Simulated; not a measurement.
# S8Ge4, r2SCAN: a self-consistent calculation at fixed positions

Program: an electronic-structure code (development build), plane waves with its own PAW datasets. The cell is a slab in vacuum. It was generated, and needn't be a real material.

## Input

Lengths are in Å, energies in eV and positions fractional. Keys for the starting density, mixing and convergence are left out.

```yaml
crystal:
  lattice:
    - [5.573163, 0.0, 0.0]
    - [-0.178553, 5.657961, 0.0]
    - [0.0, 0.0, 20.479097]
  atoms:
    - { symbol: S, position: [0.424121, 0.429978, 0.025293] }
    - { symbol: S, position: [0.958126, 0.879169, 0.257349] }
    - { symbol: S, position: [0.962696, 0.421255, 0.140088] }
    - { symbol: S, position: [0.449943, 0.888333, 0.376061] }
    - { symbol: S, position: [0.938356, 0.948464, 0.026741] }
    - { symbol: S, position: [0.446684, 0.41269, 0.260225] }
    - { symbol: S, position: [0.425786, 0.928882, 0.150033] }
    - { symbol: S, position: [0.933141, 0.389645, 0.372712] }
    - { symbol: Ge, position: [0.20247, 0.143179, 0.081771] }
    - { symbol: Ge, position: [0.712234, 0.623171, 0.309868] }
    - { symbol: Ge, position: [0.210868, 0.655385, 0.202828] }
    - { symbol: Ge, position: [0.690534, 0.125213, 0.431155] }
kpoints:
  mp_grid: { grid: [3, 3, 1], shift: [0.0, 0.0, 0.0] }
magnetization:
  spin_polarized: false
scf:
  occupations: { method: fermi_dirac }
  lower_state_search: "off"
hamiltonian:
  pseudopotentials: { kind: paw }
  xc: r2scan
basis:
  ecutwfc: 500
```

## Result

- Free energy: -24457.2966 eV per cell, -2038.1080 eV per atom (its zero depends on the PAW datasets)
- Energy extrapolated to zero smearing: -24457.1313 eV per cell
- Valence electrons: 104
- k-points at the start of the run: 5
- Spin: not polarised

Electrons near each atom are the smooth valence density's integral over a sphere (radii in Å: S 1.32, Ge 1.40). The spheres may overlap, only waves up to 11 Å⁻¹ are summed, and the values aren't ionic charges.

| Atom | Electrons |
|---|---|
| S 1 | 4.97 |
| S 2 | 5.34 |
| S 3 | 5.21 |
| S 4 | 5.29 |
| S 5 | 5.14 |
| S 6 | 5.40 |
| S 7 | 5.35 |
| S 8 | 5.31 |
| Ge 9 | 13.21 |
| Ge 10 | 13.23 |
| Ge 11 | 13.29 |
| Ge 12 | 12.81 |

Long-wave Fourier components of the smooth valence density, as the integral over the cell of the density times exp(-iG·r), in electrons:

| h k l | d, Å | Re | Im |
|---|---|---|---|
| 0 0 1 | 20.479 | 8.42 | -70.0 |
| 0 0 2 | 10.239 | -8.61 | -1.54 |
| 0 0 3 | 6.826 | 7.25 | -17.4 |
| 0 1 0 | 5.658 | 0.34 | 0.55 |
| 1 0 0 | 5.570 | -0.21 | -1.47 |
| 0 1 1 | 5.454 | 9.91 | 6.09 |
| 0 1 -1 | 5.454 | -9.67 | -9.01 |
| 1 0 1 | 5.375 | 7.84 | -29.4 |
| 1 0 -1 | 5.375 | 12.0 | -28.7 |
| 0 0 4 | 5.120 | -3.16 | -2.90 |
| 0 1 2 | 4.952 | 18.9 | -27.7 |
| 0 1 -2 | 4.952 | 23.1 | -23.1 |
| 1 0 2 | 4.893 | -34.2 | -7.85 |
| 1 0 -2 | 4.893 | 32.1 | 13.3 |

This state isn't known to be the ground state.
